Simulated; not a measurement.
# B2Pb, r2SCAN: a self-consistent calculation at fixed positions

Program: an electronic-structure code (development build), plane waves with its own PAW datasets. The cell is a known structure type with other elements put in, then strained and with its atoms displaced. It was generated, and needn't be a real material.

## Input

Lengths are in Å, energies in eV and positions fractional. Keys for the starting density, mixing and convergence are left out.

```yaml
crystal:
  lattice:
    - [3.446205, -0.025122, 0.039871]
    - [-1.744859, 2.878035, -0.060069]
    - [0.046335, -0.053856, 3.957555]
  atoms:
    - { symbol: B, position: [0.308505, 0.629901, 0.484349] }
    - { symbol: B, position: [0.634717, 0.303266, 0.508369] }
    - { symbol: Pb, position: [0.992005, 0.9733, 0.035462] }
kpoints:
  mp_grid: { grid: [6, 6, 5], shift: [0.0, 0.0, 0.5] }
magnetization:
  spin_polarized: false
scf:
  occupations: { method: fermi_dirac }
  lower_state_search: "off"
hamiltonian:
  pseudopotentials: { kind: paw }
  xc: r2scan
basis:
  ecutwfc: 500
```

## Result

- Free energy: -12231.1480 eV per cell, -4077.0493 eV per atom (its zero depends on the PAW datasets)
- Energy extrapolated to zero smearing: -12231.1384 eV per cell
- Valence electrons: 20
- k-points at the start of the run: 92
- Spin: not polarised

Electrons near each atom are the smooth valence density's integral over a sphere (radii in Å: B 1.15, Pb 1.40). The spheres may overlap, only waves up to 11 Å⁻¹ are summed, and the values aren't ionic charges.

| Atom | Electrons |
|---|---|
| B 1 | 2.78 |
| B 2 | 2.76 |
| Pb 3 | 12.13 |

Long-wave Fourier components of the smooth valence density, as its integral over the cell times exp(-iG·r), in electrons:

| h k l | d, Å | Re | Im |
|---|---|---|---|
| 0 0 1 | 3.956 | 5.37 | -2.15 |
| 1 -1 0 | 2.971 | 6.11 | -0.82 |
| 1 0 0 | 2.934 | 5.96 | 0.12 |
| 0 1 0 | 2.864 | 5.76 | 0.93 |
| 1 -1 1 | 2.416 | 6.41 | -1.92 |
| 1 0 1 | 2.363 | 6.27 | -0.78 |
| 0 1 -1 | 2.351 | 5.87 | 2.24 |
| 1 0 -1 | 2.350 | 6.32 | 1.64 |
| 1 -1 -1 | 2.338 | 6.14 | 0.52 |
| 0 1 1 | 2.291 | 6.19 | -0.07 |
| 0 0 2 | 1.978 | 4.75 | -1.76 |
| 2 -1 0 | 1.723 | 3.37 | -0.18 |
| 1 -2 0 | 1.681 | 2.99 | -0.87 |
| 1 -1 2 | 1.673 | 2.30 | -1.60 |

This state isn't known to be the ground state.
